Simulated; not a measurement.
# Al4Fe4O12, PBE +U: a self-consistent calculation at fixed positions

Program: an electronic-structure code (development build), plane waves with its own PAW datasets. The cell is a known structure type with other elements put in, at an estimated volume. It was generated, and needn't be a real material.

## Input

Lengths are in Å, energies in eV and positions fractional. Keys for the starting density, mixing and convergence are left out.

```yaml
crystal:
  lattice:
    - [2.51173802, 1.45015496, 4.16958909]
    - [-2.51173802, 4.35045693, 0.0]
    - [2.51173802, 7.25075891, -4.16958909]
  atoms:
    - { symbol: Al, position: [0.0, 0.0, 0.0] }
    - { symbol: Al, position: [0.5, 0.0, 0.5] }
    - { symbol: Al, position: [0.0, 0.5, 0.5] }
    - { symbol: Al, position: [0.5, 0.5, 0.0] }
    - { symbol: Fe, position: [0.44364, 0.22182, 0.77818], spin: 4.0 }
    - { symbol: Fe, position: [0.94364, 0.22182, 0.27818], spin: -4.0 }
    - { symbol: Fe, position: [0.44364, 0.72182, 0.27818], spin: 4.0 }
    - { symbol: Fe, position: [0.94364, 0.72182, 0.77818], spin: -4.0 }
    - { symbol: O, position: [0.13153, 0.52234, 0.27061] }
    - { symbol: O, position: [0.63153, 0.52234, 0.77061] }
    - { symbol: O, position: [0.39868, 0.40214, 0.53776] }
    - { symbol: O, position: [0.89868, 0.40214, 0.03776] }
    - { symbol: O, position: [0.19163, 0.93644, 0.33071] }
    - { symbol: O, position: [0.69163, 0.93644, 0.83071] }
    - { symbol: O, position: [0.39868, 0.02234, 0.03776] }
    - { symbol: O, position: [0.89868, 0.02234, 0.53776] }
    - { symbol: O, position: [0.19163, 0.90214, 0.83071] }
    - { symbol: O, position: [0.69163, 0.90214, 0.33071] }
    - { symbol: O, position: [0.13153, 0.43644, 0.77061] }
    - { symbol: O, position: [0.63153, 0.43644, 0.27061] }
kpoints:
  mp_grid: { grid: [4, 5, 3], shift: [0.5, 0.0, 0.0] }
magnetization:
  spin_polarized: true
scf:
  occupations: { method: fermi_dirac }
hamiltonian:
  pseudopotentials: { kind: paw }
  xc: pbe
  hubbard:
    projectors: all-electron-ortho-atomic
    sites: [{ species: Fe, l: d, u_eff: 3.87 }]
basis:
  ecutwfc: 420
```

## Result

- Free energy: -26867.9315 eV per cell, -1343.3966 eV per atom (its zero depends on the PAW datasets)
- Energy extrapolated to zero smearing: -26867.9301 eV per cell
- Valence electrons: 148
- k-points at the start of the run: 30
- Spin: collinear
- Total spin moment of the cell: about 0.0 μB

Electrons near each atom are the smooth valence density's integral over a sphere (radii in Å: Al 1.40, Fe 1.40, O 0.95). The spheres may overlap, only waves up to 11 Å⁻¹ are summed, and the values aren't ionic charges. The spin moments are the program's own, from other spheres that don't overlap.

| Atom | Electrons | Spin moment, μB |
|---|---|---|
| Al 1 | 2.16 | 0.01 |
| Al 2 | 2.15 | -0.01 |
| Al 3 | 2.14 | 0.00 |
| Al 4 | 2.14 | 0.00 |
| Fe 5 | 18.15 | 0.84 |
| Fe 6 | 18.15 | -0.84 |
| Fe 7 | 18.15 | 0.84 |
| Fe 8 | 18.15 | -0.84 |
| O 9 | 5.82 | -0.01 |
| O 10 | 5.82 | 0.01 |
| O 11 | 5.82 | -0.01 |
| O 12 | 5.82 | 0.01 |
| O 13 | 5.82 | -0.01 |
| O 14 | 5.82 | 0.01 |
| O 15 | 5.82 | 0.00 |
| O 16 | 5.82 | 0.00 |
| O 17 | 5.82 | -0.01 |
| O 18 | 5.82 | 0.01 |
| O 19 | 5.82 | -0.01 |
| O 20 | 5.82 | 0.01 |

Long-wave Fourier components of the smooth valence density, as its integral over the cell times exp(-iG·r), in electrons:

| h k l | d, Å | Re | Im |
|---|---|---|---|
| 1 0 -1 | 4.170 | -0.03 | 0.05 |
| 1 0 1 | 4.109 | 0.01 | 0.06 |
| 0 1 0 | 4.109 | 0.02 | 0.00 |
| 0 1 2 | 4.109 | 0.02 | 0.00 |
| 1 1 1 | 3.571 | -55.2 | -30.1 |
| 1 -1 -1 | 3.571 | -55.2 | -30.1 |
| 0 0 2 | 3.571 | -55.2 | 30.1 |
| 2 0 0 | 2.539 | 23.2 | 14.9 |
| 1 1 -1 | 2.539 | 23.1 | 14.8 |
| 1 -1 -3 | 2.539 | 23.1 | 14.8 |
| 1 -1 1 | 2.512 | 23.4 | 0.01 |
| 1 1 3 | 2.512 | 23.4 | 0.02 |
| 0 2 2 | 2.512 | 23.3 | 0.01 |
| 2 -1 -2 | 2.169 | 0.06 | -0.05 |

This state isn't known to be the ground state.
